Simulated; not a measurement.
# Gd4O4, r2SCAN: a self-consistent calculation at fixed positions

Program: an electronic-structure code (development build), plane waves with its own PAW datasets. The cell is strained, with displaced atoms. It was generated, and needn't be a real material.

## Input

Lengths are in Å, energies in eV and positions fractional. Keys for the starting density, mixing and convergence are left out.

```yaml
crystal:
  lattice:
    - [-2.722891, -0.091538, 2.78126]
    - [2.558307, -5.427434, 2.799752]
    - [2.745329, 5.43138, 2.620621]
  atoms:
    - { symbol: Gd, position: [0.007327, 0.006164, 0.983817] }
    - { symbol: Gd, position: [0.008837, 0.510242, 0.48873] }
    - { symbol: Gd, position: [0.510228, 0.997568, 0.503412] }
    - { symbol: Gd, position: [0.487448, 0.510882, 0.012408] }
    - { symbol: O, position: [0.042245, 0.123286, 0.384374] }
    - { symbol: O, position: [0.032177, 0.623574, 0.879769] }
    - { symbol: O, position: [0.519369, 0.125188, 0.868707] }
    - { symbol: O, position: [0.530105, 0.647638, 0.378718] }
kpoints:
  mp_grid: { grid: [5, 3, 3], shift: [0.0, 0.5, 0.0] }
magnetization:
  spin_polarized: false
scf:
  occupations: { method: cold, width: 0.013 }
hamiltonian:
  pseudopotentials: { kind: paw }
  xc: r2scan
basis:
  ecutwfc: 500
```

## Result

- Free energy: -39641.1363 eV per cell, -4955.1420 eV per atom (its zero depends on the PAW datasets)
- Energy extrapolated to zero smearing: -39641.1363 eV per cell
- Valence electrons: 96
- k-points at the start of the run: 23
- Spin: not polarised

Electrons near each atom are the smooth valence density's integral over a sphere (radii in Å: Gd 1.40, O 0.95). The spheres may overlap, only waves up to 11 Å⁻¹ are summed, and the values aren't ionic charges.

| Atom | Electrons |
|---|---|
| Gd 1 | 15.92 |
| Gd 2 | 15.91 |
| Gd 3 | 16.05 |
| Gd 4 | 15.98 |
| O 5 | 5.66 |
| O 6 | 5.68 |
| O 7 | 5.71 |
| O 8 | 5.74 |

Long-wave Fourier components of the smooth valence density, as its integral over the cell times exp(-iG·r), in electrons:

| h k l | d, Å | Re | Im |
|---|---|---|---|
| 0 0 1 | 6.220 | -0.46 | -0.03 |
| 0 1 0 | 6.210 | 0.71 | 2.21 |
| 0 1 -1 | 5.425 | -1.82 | -4.74 |
| 1 0 0 | 3.888 | -0.07 | -2.29 |
| 0 1 1 | 3.791 | -0.04 | 2.48 |
| 1 1 0 | 3.364 | -1.10 | 0.39 |
| 1 0 -1 | 3.311 | 0.21 | -2.44 |
| 1 0 1 | 3.283 | 0.09 | -0.65 |
| 0 1 -2 | 3.267 | 0.21 | -0.98 |
| 0 2 -1 | 3.262 | 0.57 | -1.75 |
| 1 1 -1 | 3.233 | 48.6 | 15.2 |
| 1 -1 0 | 3.231 | -0.17 | 2.37 |
| 0 0 2 | 3.110 | 44.0 | 20.3 |
| 0 2 0 | 3.105 | 42.3 | -21.9 |

This state isn't known to be the ground state.
